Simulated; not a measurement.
# Nb2Re6, revPBE with spin-orbit coupling: a self-consistent calculation at fixed positions

Program: an electronic-structure code (development build), plane waves with its own PAW datasets. The cell is a known structure type with other elements put in, at an estimated volume. It was generated, and needn't be a real material.

## Input

Lengths are in Å, energies in eV and positions fractional. Keys for the starting density, mixing and convergence are left out.

```yaml
crystal:
  lattice:
    - [3.08186982, 0.0, 0.0]
    - [1.54093491, -4.9656489, 0.0]
    - [0.0, 0.0, -7.73986486]
  atoms:
    - { symbol: Nb, position: [0.744, 0.512, 0.75], spin: 1, spin_axis: [0.0, 0.0, -1.0] }
    - { symbol: Nb, position: [0.256, 0.488, 0.25], spin: 1, spin_axis: [0.0, 0.0, -1.0] }
    - { symbol: Re, position: [0.4262, 0.1476, 0.75], spin: 2, spin_axis: [0.0, 0.0, -1.0] }
    - { symbol: Re, position: [0.5738, 0.8524, 0.25], spin: 2, spin_axis: [0.0, 0.0, -1.0] }
    - { symbol: Re, position: [0.1345, 0.731, 0.938], spin: 2, spin_axis: [0.0, 0.0, -1.0] }
    - { symbol: Re, position: [0.8655, 0.269, 0.438], spin: 2, spin_axis: [0.0, 0.0, -1.0] }
    - { symbol: Re, position: [0.8655, 0.269, 0.062], spin: 2, spin_axis: [0.0, 0.0, -1.0] }
    - { symbol: Re, position: [0.1345, 0.731, 0.562], spin: 2, spin_axis: [0.0, 0.0, -1.0] }
kpoints:
  mp_grid: { grid: [6, 4, 3], shift: [0.0, 0.0, 0.0] }
magnetization:
  noncollinear: true
  spin_orbit: true
scf:
  occupations: { method: cold, width: 0.2305 }
hamiltonian:
  pseudopotentials: { kind: paw_fr }
  xc: revpbe
basis:
  ecutwfc: 420
```

## Result

- Free energy: -74531.0592 eV per cell, -9316.3824 eV per atom (its zero depends on the PAW datasets)
- Energy extrapolated to zero smearing: -74531.0704 eV per cell
- Valence electrons: 116
- k-points at the start of the run: 28
- Spin: spinor wavefunctions, with every site's spin moment under 0.01 μB

Electrons near each atom are the smooth valence density's integral over a sphere (radii in Å: Nb 1.40, Re 1.40). The spheres may overlap, only waves up to 11 Å⁻¹ are summed, and the values aren't ionic charges.

| Atom | Electrons |
|---|---|
| Nb 1 | 13.04 |
| Nb 2 | 13.04 |
| Re 3 | 13.92 |
| Re 4 | 13.92 |
| Re 5 | 14.04 |
| Re 6 | 14.04 |
| Re 7 | 14.04 |
| Re 8 | 14.04 |

Long-wave Fourier components of the smooth valence density, as its integral over the cell times exp(-iG·r), in electrons:

| h k l | d, Å | Re | Im |
|---|---|---|---|
| 0 1 0 | 4.966 | -11.6 | 0.00 |
| 0 1 1 | 4.179 | -0.41 | 0.00 |
| 0 1 -1 | 4.179 | 0.41 | 0.00 |
| 0 0 2 | 3.870 | -8.69 | 0.00 |
| 0 1 2 | 3.052 | 1.24 | 0.00 |
| 0 1 -2 | 3.052 | 1.24 | 0.00 |
| 1 0 0 | 2.943 | 6.45 | 0.00 |
| 1 1 0 | 2.943 | 6.46 | 0.00 |
| 1 0 1 | 2.751 | 2.64 | 0.00 |
| 1 0 -1 | 2.751 | -2.64 | 0.00 |
| 1 1 1 | 2.751 | -2.65 | 0.00 |
| 1 1 -1 | 2.751 | 2.65 | 0.00 |
| 0 2 0 | 2.483 | -18.1 | 0.00 |
| 0 2 1 | 2.364 | 15.4 | 0.00 |

This state isn't known to be the ground state.
